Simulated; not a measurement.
# Ni2S2C, a composed functional: a self-consistent calculation at fixed positions

Program: an electronic-structure code (development build), plane waves with its own PAW datasets. The cell is a known structure type with other elements put in, at an estimated volume. It was generated, and needn't be a real material.

## Input

Lengths are in Å, energies in eV and positions fractional. Keys for the starting density, mixing and convergence are left out.

```yaml
crystal:
  lattice:
    - [3.08298265, 0.0, 0.0]
    - [-1.54149083, 2.66994382, 0.0]
    - [0.0, 0.0, 8.06064479]
  atoms:
    - { symbol: Ni, position: [0.3333, 0.6667, 0.141], spin: 2.0 }
    - { symbol: Ni, position: [0.6667, 0.3333, 0.859], spin: 2.0 }
    - { symbol: S, position: [0.3333, 0.6667, 0.667], spin: 0.0 }
    - { symbol: S, position: [0.6667, 0.3333, 0.333], spin: 0.0 }
    - { symbol: C, position: [0.0, 0.0, 0.0], spin: 0.0 }
kpoints:
  mp_grid: { grid: [7, 7, 3], shift: [0, 0, 0] }
magnetization:
  spin_polarized: true
scf:
  occupations: { method: fermi_dirac }
hamiltonian:
  pseudopotentials: { kind: paw }
  xc:
    exchange: pbe
    correlation: pbe
    exx: { coeff: 0.142, omega: 0.204 }
basis:
  ecutwfc: 420
```

## Result

- Free energy: -13729.9489 eV per cell, -2745.9898 eV per atom (its zero depends on the PAW datasets)
- Energy extrapolated to zero smearing: -13729.9045 eV per cell
- Valence electrons: 52
- k-points at the start of the run: 44
- Spin: collinear, with every site's spin moment under 0.01 μB

Electrons near each atom are the smooth valence density's integral over a sphere (radii in Å: Ni 1.38, S 1.32, C 1.06). The spheres may overlap, only waves up to 11 Å⁻¹ are summed, and the values aren't ionic charges.

| Atom | Electrons |
|---|---|
| Ni 1 | 17.92 |
| Ni 2 | 17.92 |
| S 3 | 5.17 |
| S 4 | 5.17 |
| C 5 | 3.54 |

Long-wave Fourier components of the smooth valence density, as its integral over the cell times exp(-iG·r), in electrons:

| h k l | d, Å | Re | Im |
|---|---|---|---|
| 0 0 1 | 8.061 | 20.1 | 0.00 |
| 0 0 2 | 4.030 | -6.91 | 0.00 |
| 0 0 3 | 2.687 | -16.6 | 0.00 |
| 0 1 0 | 2.670 | -12.8 | 0.00 |
| 1 0 0 | 2.670 | -12.8 | 0.00 |
| 1 -1 0 | 2.670 | -12.8 | 0.00 |
| 0 1 1 | 2.534 | 8.79 | 0.00 |
| 0 1 -1 | 2.534 | -19.0 | 0.00 |
| 1 0 1 | 2.534 | -19.0 | 0.00 |
| 1 0 -1 | 2.534 | 8.79 | 0.00 |
| 1 -1 1 | 2.534 | 8.77 | 0.00 |
| 1 -1 -1 | 2.534 | -19.0 | 0.00 |
| 0 1 2 | 2.226 | 25.4 | 0.00 |
| 0 1 -2 | 2.226 | -16.8 | 0.00 |

This state isn't known to be the ground state.
